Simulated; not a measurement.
# Ga2PrRu2, PBE +U: a self-consistent calculation at fixed positions

Program: an electronic-structure code (development build), plane waves with its own PAW datasets. The cell is a known structure type with other elements put in, at an estimated volume. It was generated, and needn't be a real material.

## Input

Lengths are in Å, energies in eV and positions fractional. Keys for the starting density, mixing and convergence are left out.

```yaml
crystal:
  lattice:
    - [0.0, 4.27406295, 0.0]
    - [4.27406295, 0.0, 0.0]
    - [2.13703147, 2.13703147, -4.88781381]
  atoms:
    - { symbol: Ga, position: [0.375, 0.375, 0.25] }
    - { symbol: Ga, position: [0.625, 0.625, 0.75] }
    - { symbol: Pr, position: [0.0, 0.0, 0.0], spin: 2.0 }
    - { symbol: Ru, position: [0.75, 0.25, 0.5], spin: -2.0 }
    - { symbol: Ru, position: [0.25, 0.75, 0.5], spin: 2.0 }
kpoints:
  mp_grid: { grid: [5, 5, 4], shift: [0.0, 0.0, 0.5] }
magnetization:
  spin_polarized: true
scf:
  occupations: { method: gaussian, width: 0.0649 }
hamiltonian:
  pseudopotentials: { kind: paw }
  xc: pbe
  hubbard:
    projectors: all-electron-ortho-atomic
    sites:
      - { species: Pr, l: f, u_eff: 6.67 }
      - { species: Ru, l: d, u_eff: 3.41 }
basis:
  ecutwfc: 420
```

## Result

- Free energy: -26252.8127 eV per cell, -5250.5625 eV per atom (its zero depends on the PAW datasets)
- Energy extrapolated to zero smearing: -26252.8101 eV per cell
- Valence electrons: 71
- k-points at the start of the run: 50 (the crystal's symmetry wasn't imposed)
- Spin: collinear
- Total spin moment of the cell: about 1.4 μB

Electrons near each atom are the smooth valence density's integral over a sphere (radii in Å: Ga 1.40, Pr 1.40, Ru 1.40). The spheres may overlap, only waves up to 11 Å⁻¹ are summed, and the values aren't ionic charges. The spin moments are the program's own, from other spheres that don't overlap.

| Atom | Electrons | Spin moment, μB |
|---|---|---|
| Ga 1 | 12.58 | 0.01 |
| Ga 2 | 12.58 | 0.01 |
| Pr 3 | 10.33 | 2.05 |
| Ru 4 | 15.37 | -0.32 |
| Ru 5 | 15.37 | -0.32 |

Long-wave Fourier components of the smooth valence density, as its integral over the cell times exp(-iG·r), in electrons:

| h k l | d, Å | Re | Im |
|---|---|---|---|
| 0 0 1 | 4.888 | -17.3 | 0.00 |
| 0 1 0 | 3.916 | -6.99 | 0.00 |
| 1 0 0 | 3.916 | -6.99 | 0.00 |
| 0 1 1 | 3.916 | -6.99 | 0.00 |
| 1 0 1 | 3.916 | -6.99 | 0.00 |
| 1 1 1 | 3.022 | 4.26 | 0.00 |
| 1 -1 0 | 3.022 | 4.25 | 0.00 |
| 0 1 -1 | 2.591 | 16.1 | 0.00 |
| 1 0 -1 | 2.591 | 16.1 | 0.00 |
| 0 1 2 | 2.591 | 16.1 | 0.00 |
| 1 0 2 | 2.591 | 16.1 | 0.00 |
| 1 1 0 | 2.571 | 20.9 | 0.00 |
| 1 -1 1 | 2.571 | 20.9 | 0.00 |
| 1 -1 -1 | 2.571 | 20.9 | 0.00 |

This state isn't known to be the ground state. An open f shell has many self-consistent states, and a run often ends in a higher one.
